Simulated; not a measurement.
# Se4Li2H2, PBE: a self-consistent calculation at fixed positions

Program: an electronic-structure code (development build), plane waves with its own PAW datasets. The cell is a known structure type with other elements put in, at an estimated volume. It was generated, and needn't be a real material.

## Input

Lengths are in Å, energies in eV and positions fractional. Keys for the starting density, mixing and convergence are left out.

```yaml
crystal:
  lattice:
    - [1.646543, 2.851896, 0.0]
    - [-1.646543, 2.851896, 0.0]
    - [0.0, 0.0, 12.753172]
  atoms:
    - { symbol: Se, position: [0.3333, 0.3334, 0.128] }
    - { symbol: Se, position: [0.6666, 0.6667, 0.628] }
    - { symbol: Se, position: [0.3333, 0.3334, 0.372] }
    - { symbol: Se, position: [0.6667, 0.6667, 0.872] }
    - { symbol: Li, position: [0.0, 0.0, 0.0] }
    - { symbol: Li, position: [0.0, 0.0, 0.5] }
    - { symbol: H, position: [0.0, 0.0, 0.25] }
    - { symbol: H, position: [0.0, 0.0, 0.75] }
kpoints:
  mp_grid: { grid: [6, 6, 2], shift: [0.0, 0.0, 0.0] }
magnetization:
  spin_polarized: false
scf:
  occupations: { method: fermi_dirac }
  lower_state_search: "off"
hamiltonian:
  pseudopotentials: { kind: paw }
  xc: pbe
basis:
  ecutwfc: 420
```

## Result

- Free energy: -22314.6169 eV per cell, -2789.3271 eV per atom (its zero depends on the PAW datasets)
- Energy extrapolated to zero smearing: -22314.5364 eV per cell
- Valence electrons: 72
- k-points at the start of the run: 26
- Spin: not polarised

Electrons near each atom are the smooth valence density's integral over a sphere (radii in Å: Se 1.40, Li 1.40, H 0.66). The spheres may overlap, only waves up to 11 Å⁻¹ are summed, and the values aren't ionic charges.

| Atom | Electrons |
|---|---|
| Se 1 | 14.79 |
| Se 2 | 14.79 |
| Se 3 | 14.79 |
| Se 4 | 14.79 |
| Li 5 | 3.23 |
| Li 6 | 3.23 |
| H 7 | 0.42 |
| H 8 | 0.42 |

Long-wave Fourier components of the smooth valence density, as its integral over the cell times exp(-iG·r), in electrons:

| h k l | d, Å | Re | Im |
|---|---|---|---|
| 0 0 2 | 6.377 | 1.26 | 0.00 |
| 0 0 4 | 3.188 | -39.8 | 0.00 |
| 0 1 0 | 2.852 | -16.3 | 0.01 |
| 1 0 0 | 2.852 | -16.3 | 0.00 |
| 1 1 0 | 2.852 | -16.3 | 0.00 |
| 0 1 1 | 2.783 | -25.7 | 0.01 |
| 0 1 -1 | 2.783 | 25.7 | -0.01 |
| 1 0 1 | 2.783 | -25.7 | 0.00 |
| 1 0 -1 | 2.783 | 25.7 | 0.01 |
| 1 1 1 | 2.783 | 25.7 | 0.00 |
| 1 1 -1 | 2.783 | -25.7 | 0.01 |
| 0 1 2 | 2.603 | 3.22 | 0.00 |
| 0 1 -2 | 2.603 | 3.22 | 0.00 |
| 1 0 2 | 2.603 | 3.22 | 0.01 |

This state isn't known to be the ground state.
